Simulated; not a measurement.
# Cs3AlF6, PBE: a self-consistent calculation at fixed positions

Program: an electronic-structure code (development build), plane waves with its own PAW datasets. The cell is strained, with displaced atoms. It was generated, and needn't be a real material.

## Input

Lengths are in Å, energies in eV and positions fractional. Keys for the starting density, mixing and convergence are left out.

```yaml
crystal:
  lattice:
    - [0.156212, 4.67019, 4.697243]
    - [4.733932, 0.009305, 4.84415]
    - [4.636798, 4.719963, 0.106439]
  atoms:
    - { symbol: Cs, position: [0.76018, 0.798028, 0.684881] }
    - { symbol: Cs, position: [0.215756, 0.261684, 0.24137] }
    - { symbol: Cs, position: [0.991827, 0.013155, 0.975669] }
    - { symbol: Al, position: [0.48754, 0.528149, 0.500692] }
    - { symbol: F, position: [0.302207, 0.708375, 0.678064] }
    - { symbol: F, position: [0.677242, 0.319781, 0.717139] }
    - { symbol: F, position: [0.688188, 0.339978, 0.289063] }
    - { symbol: F, position: [0.275012, 0.72769, 0.308129] }
    - { symbol: F, position: [0.698384, 0.717222, 0.293652] }
    - { symbol: F, position: [0.333046, 0.32396, 0.659306] }
kpoints:
  mp_grid: { grid: [4, 4, 4], shift: [0.5, 0.5, 0.0] }
magnetization:
  spin_polarized: false
scf:
  occupations: { method: fermi_dirac }
  lower_state_search: "off"
hamiltonian:
  pseudopotentials: { kind: paw }
  xc: pbe
basis:
  ecutwfc: 420
```

## Result

- Free energy: -22413.8876 eV per cell, -2241.3888 eV per atom (its zero depends on the PAW datasets)
- Energy extrapolated to zero smearing: -22413.8876 eV per cell
- Valence electrons: 72
- k-points at the start of the run: 32
- Spin: not polarised

Electrons near each atom are the smooth valence density's integral over a sphere (radii in Å: Cs 1.40, Al 1.40, F 0.96). The spheres may overlap, only waves up to 11 Å⁻¹ are summed, and the values aren't ionic charges.

| Atom | Electrons |
|---|---|
| Cs 1 | 6.69 |
| Cs 2 | 6.69 |
| Cs 3 | 6.73 |
| Al 4 | 4.97 |
| F 5 | 6.81 |
| F 6 | 6.73 |
| F 7 | 6.74 |
| F 8 | 6.73 |
| F 9 | 6.73 |
| F 10 | 6.78 |

Long-wave Fourier components of the smooth valence density, as its integral over the cell times exp(-iG·r), in electrons:

| h k l | d, Å | Re | Im |
|---|---|---|---|
| 1 1 1 | 5.498 | -9.95 | 1.50 |
| 0 1 0 | 5.482 | -7.40 | 1.42 |
| 0 0 1 | 5.332 | -11.2 | -0.57 |
| 1 0 0 | 5.256 | -7.82 | 0.14 |
| 1 1 0 | 4.712 | 12.9 | 1.46 |
| 1 0 1 | 4.690 | 11.3 | -0.50 |
| 0 1 1 | 4.602 | 12.0 | -2.55 |
| 1 2 1 | 3.386 | 6.14 | 0.13 |
| 0 1 -1 | 3.339 | 3.82 | -3.72 |
| 2 1 1 | 3.309 | 4.79 | 2.94 |
| 1 1 2 | 3.306 | 4.27 | 4.95 |
| 1 -1 0 | 3.264 | 5.00 | -1.54 |
| 1 0 -1 | 3.206 | 5.36 | 3.84 |
| 1 2 0 | 2.882 | 2.01 | -1.28 |

This state isn't known to be the ground state.
